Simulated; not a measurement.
# F6TlCs3, a composed functional: a self-consistent calculation at fixed positions

Program: an electronic-structure code (development build), plane waves with its own PAW datasets. The cell is disordered. It was generated, and needn't be a real material.

## Input

Lengths are in Å, energies in eV and positions fractional. Keys for the starting density, mixing and convergence are left out.

```yaml
crystal:
  lattice:
    - [5.56869, 1.689977, -0.756737]
    - [0.710976, 6.553094, 0.471064]
    - [-0.644562, -0.121589, 6.522614]
  atoms:
    - { symbol: F, position: [0.623637, 0.515511, 0.89494] }
    - { symbol: F, position: [0.382208, 0.737768, 0.747821] }
    - { symbol: F, position: [0.996081, 0.323137, 0.291066] }
    - { symbol: F, position: [0.385447, 0.33025, 0.162606] }
    - { symbol: Tl, position: [0.085215, 0.615058, 0.636202] }
    - { symbol: F, position: [0.449012, 0.521802, 0.451893] }
    - { symbol: F, position: [0.373849, 0.227393, 0.930918] }
    - { symbol: Cs, position: [0.457802, 0.945177, 0.408771] }
    - { symbol: Cs, position: [0.925236, 0.193835, 0.696912] }
    - { symbol: Cs, position: [0.964877, 0.725627, 0.101437] }
kpoints:
  mp_grid: { grid: [4, 3, 3], shift: [0.0, 0.0, 0.5] }
magnetization:
  spin_polarized: false
scf:
  occupations: { method: gaussian, width: 0.0219 }
  lower_state_search: "off"
hamiltonian:
  pseudopotentials: { kind: paw }
  xc: { exchange: pbe, correlation: pbe }
basis:
  ecutwfc: 420
```

## Result

- Free energy: -33303.7407 eV per cell, -3330.3741 eV per atom (its zero depends on the PAW datasets)
- Energy extrapolated to zero smearing: -33303.7374 eV per cell
- Valence electrons: 82
- k-points at the start of the run: 19
- Spin: not polarised

Electrons near each atom are the smooth valence density's integral over a sphere (radii in Å: F 0.96, Tl 1.40, Cs 1.40). The spheres may overlap, only waves up to 11 Å⁻¹ are summed, and the values aren't ionic charges.

| Atom | Electrons |
|---|---|
| F 1 | 6.59 |
| F 2 | 6.67 |
| F 3 | 6.63 |
| F 4 | 6.54 |
| Tl 5 | 11.25 |
| F 6 | 6.63 |
| F 7 | 6.57 |
| Cs 8 | 6.72 |
| Cs 9 | 6.71 |
| Cs 10 | 6.71 |

Long-wave Fourier components of the smooth valence density, as its integral over the cell times exp(-iG·r), in electrons:

| h k l | d, Å | Re | Im |
|---|---|---|---|
| 0 0 1 | 6.320 | -3.08 | 6.18 |
| 0 1 0 | 6.055 | -19.9 | -0.76 |
| 1 0 0 | 5.241 | -4.42 | -13.3 |
| 1 1 0 | 5.093 | 0.24 | 3.45 |
| 0 1 1 | 4.719 | -9.86 | -9.90 |
| 1 0 -1 | 4.684 | -4.93 | 2.91 |
| 1 1 -1 | 4.258 | -8.16 | -6.62 |
| 0 1 -1 | 4.092 | 10.9 | -5.23 |
| 1 1 1 | 3.726 | -1.51 | 14.4 |
| 1 0 1 | 3.597 | -3.94 | 2.57 |
| 1 -1 0 | 3.356 | 0.90 | 0.81 |
| 1 -1 -1 | 3.323 | 13.9 | -8.12 |
| 1 2 0 | 3.240 | -10.3 | 2.05 |
| 0 0 2 | 3.160 | -4.71 | 1.24 |

This state isn't known to be the ground state.
